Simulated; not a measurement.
# CeSi2Os2, PBE: a self-consistent calculation at fixed positions

Program: an electronic-structure code (development build), plane waves with its own PAW datasets. The cell is a known structure type with other elements put in, then strained and with its atoms displaced. It was generated, and needn't be a real material.

## Input

Lengths are in Å, energies in eV and positions fractional. Keys for the starting density, mixing and convergence are left out.

```yaml
crystal:
  lattice:
    - [0.07293, 4.223008, -0.10586]
    - [4.098552, 0.07293, -0.090403]
    - [2.193121, 2.273709, -4.931782]
  atoms:
    - { symbol: Ce, position: [0.013871, 0.998723, 0.987705] }
    - { symbol: Si, position: [0.351457, 0.382075, 0.258318] }
    - { symbol: Si, position: [0.627153, 0.610746, 0.736459] }
    - { symbol: Os, position: [0.76174, 0.269749, 0.475981] }
    - { symbol: Os, position: [0.228462, 0.750061, 0.514373] }
kpoints:
  mp_grid: { grid: [5, 5, 4], shift: [0.0, 0.5, 0.5] }
magnetization:
  spin_polarized: false
scf:
  occupations: { method: fermi_dirac }
  lower_state_search: "off"
hamiltonian:
  pseudopotentials: { kind: paw }
  xc: pbe
basis:
  ecutwfc: 420
```

## Result

- Free energy: -30619.3775 eV per cell, -6123.8755 eV per atom (its zero depends on the PAW datasets)
- Energy extrapolated to zero smearing: -30619.2925 eV per cell
- Valence electrons: 52
- k-points at the start of the run: 50
- Spin: not polarised

Electrons near each atom are the smooth valence density's integral over a sphere (radii in Å: Ce 1.40, Si 1.40, Os 1.40). The spheres may overlap, only waves up to 11 Å⁻¹ are summed, and the values aren't ionic charges.

| Atom | Electrons |
|---|---|
| Ce 1 | 9.39 |
| Si 2 | 4.23 |
| Si 3 | 4.18 |
| Os 4 | 15.23 |
| Os 5 | 15.21 |

Long-wave Fourier components of the smooth valence density, as its integral over the cell times exp(-iG·r), in electrons:

| h k l | d, Å | Re | Im |
|---|---|---|---|
| 0 0 1 | 4.826 | -17.6 | -0.15 |
| 1 0 1 | 3.937 | 4.27 | -0.29 |
| 0 1 1 | 3.828 | 2.86 | 0.51 |
| 1 0 0 | 3.795 | 6.38 | -0.66 |
| 0 1 0 | 3.712 | 2.18 | 0.08 |
| 1 1 1 | 2.988 | -11.5 | 0.28 |
| 1 -1 0 | 2.890 | -11.3 | -1.97 |
| 1 0 2 | 2.622 | 2.42 | 0.15 |
| 1 1 2 | 2.620 | 18.8 | 0.67 |
| 0 1 2 | 2.584 | 7.17 | 0.60 |
| 1 0 -1 | 2.498 | 0.69 | -0.46 |
| 1 -1 1 | 2.483 | 17.4 | 1.73 |
| 0 1 -1 | 2.478 | 6.42 | -0.44 |
| 1 -1 -1 | 2.475 | 16.8 | 0.38 |

This state isn't known to be the ground state.
